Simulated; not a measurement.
# Co2B2, PBE: a self-consistent calculation at fixed positions

Program: an electronic-structure code (development build), plane waves with its own PAW datasets. The cell is a crystal's, with a point defect. It was generated, and needn't be a real material.

## Input

Lengths are in Å, energies in eV and positions fractional. Keys for the starting density, mixing and convergence are left out.

```yaml
crystal:
  lattice:
    - [0.003235, 3.600421, 0.003112]
    - [3.591892, 0.003235, 0.001922]
    - [1.794951, 1.797598, -4.886031]
  atoms:
    - { symbol: Co, position: [0.76298, 0.250412, 0.498522] }
    - { symbol: Co, position: [0.235802, 0.681439, 0.489202] }
    - { symbol: B, position: [0.272975, 0.342208, 0.266782] }
    - { symbol: B, position: [0.552805, 0.599613, 0.784715] }
kpoints:
  mp_grid: { grid: [5, 5, 4], shift: [0.5, 0.0, 0.0] }
magnetization:
  spin_polarized: true
scf:
  occupations: { method: gaussian, width: 0.0364 }
hamiltonian:
  pseudopotentials: { kind: paw }
  xc: pbe
basis:
  ecutwfc: 420
```

## Result

- Free energy: -10559.7061 eV per cell, -2639.9265 eV per atom (its zero depends on the PAW datasets)
- Energy extrapolated to zero smearing: -10559.7047 eV per cell
- Valence electrons: 40
- k-points at the start of the run: 51
- Spin: collinear
- Total spin moment of the cell: about 1.6 μB

Electrons near each atom are the smooth valence density's integral over a sphere (radii in Å: Co 1.39, B 1.15). The spheres may overlap, only waves up to 11 Å⁻¹ are summed, and the values aren't ionic charges. The spin moments are the program's own, from other spheres that don't overlap.

| Atom | Electrons | Spin moment, μB |
|---|---|---|
| Co 1 | 16.92 | 0.90 |
| Co 2 | 16.81 | 0.99 |
| B 3 | 2.82 | -0.08 |
| B 4 | 2.31 | -0.12 |

Long-wave Fourier components of the smooth valence density, as the integral over the cell of the density times exp(-iG·r), in electrons:

| h k l | d, Å | Re | Im |
|---|---|---|---|
| 0 0 1 | 4.888 | -29.6 | -1.23 |
| 1 0 0 | 3.381 | 0.74 | -1.05 |
| 1 0 1 | 3.377 | -5.32 | -1.03 |
| 0 1 0 | 3.373 | -7.64 | -1.64 |
| 0 1 1 | 3.370 | 4.02 | 1.64 |
| 1 1 1 | 2.545 | -19.3 | -4.44 |
| 1 -1 0 | 2.541 | -20.4 | 5.48 |
| 0 0 2 | 2.444 | 20.7 | 2.25 |
| 1 0 -1 | 2.418 | -0.31 | 0.90 |
| 0 1 -1 | 2.415 | 5.25 | 1.06 |
| 1 0 2 | 2.414 | 4.14 | 0.60 |
| 0 1 2 | 2.412 | -4.66 | -1.85 |
| 1 1 0 | 2.259 | 19.4 | 4.19 |
| 1 1 2 | 2.256 | 19.0 | 5.72 |

This state isn't known to be the ground state.
